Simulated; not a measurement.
# SbP, BLYP: a self-consistent calculation at fixed positions

Program: an electronic-structure code (development build), plane waves with its own PAW datasets. The cell is a known structure type with other elements put in, at an estimated volume. It was generated, and needn't be a real material.

## Input

Lengths are in Å, energies in eV and positions fractional. Keys for the starting density, mixing and convergence are left out.

```yaml
crystal:
  lattice:
    - [0.0, 3.018486, 3.018486]
    - [3.018486, 0.0, 3.018486]
    - [3.018486, 3.018486, 0.0]
  atoms:
    - { symbol: Sb, position: [0.0, 0.0, 0.0] }
    - { symbol: P, position: [0.25, 0.25, 0.25] }
kpoints:
  mp_grid: { grid: [5, 5, 5], shift: [0.0, 0.0, 0.0] }
magnetization:
  spin_polarized: false
scf:
  occupations: { method: fermi_dirac, width: 0.0121 }
  lower_state_search: "off"
hamiltonian:
  pseudopotentials: { kind: paw }
  xc: blyp
basis:
  ecutwfc: 420
```

## Result

- Free energy: -7259.9193 eV per cell, -3629.9597 eV per atom (its zero depends on the PAW datasets)
- Energy extrapolated to zero smearing: -7259.9176 eV per cell
- Valence electrons: 20
- k-points at the start of the run: 10
- Spin: not polarised

Electrons near each atom are the smooth valence density's integral over a sphere (radii in Å: Sb 1.40, P 1.39). The spheres may overlap, only waves up to 11 Å⁻¹ are summed, and the values aren't ionic charges.

| Atom | Electrons |
|---|---|
| Sb 1 | 13.13 |
| P 2 | 4.51 |

Long-wave Fourier components of the smooth valence density, as its integral over the cell times exp(-iG·r), in electrons:

| h k l | d, Å | Re | Im |
|---|---|---|---|
| 0 1 0 | 3.485 | 9.89 | -2.38 |
| 1 0 0 | 3.485 | 9.89 | -2.38 |
| 1 1 1 | 3.485 | 9.89 | 2.38 |
| 0 0 1 | 3.485 | 9.89 | -2.38 |
| 0 1 1 | 3.018 | 7.10 | 0.00 |
| 1 0 1 | 3.018 | 7.10 | 0.00 |
| 1 1 0 | 3.018 | 7.10 | 0.00 |
| 0 1 -1 | 2.134 | 6.88 | 0.00 |
| 1 0 -1 | 2.134 | 6.88 | 0.00 |
| 1 1 2 | 2.134 | 6.88 | 0.00 |
| 1 2 1 | 2.134 | 6.88 | 0.00 |
| 1 -1 0 | 2.134 | 6.88 | 0.00 |
| 2 1 1 | 2.134 | 6.88 | 0.00 |
| 0 1 2 | 1.820 | 5.17 | 0.07 |

This state isn't known to be the ground state.
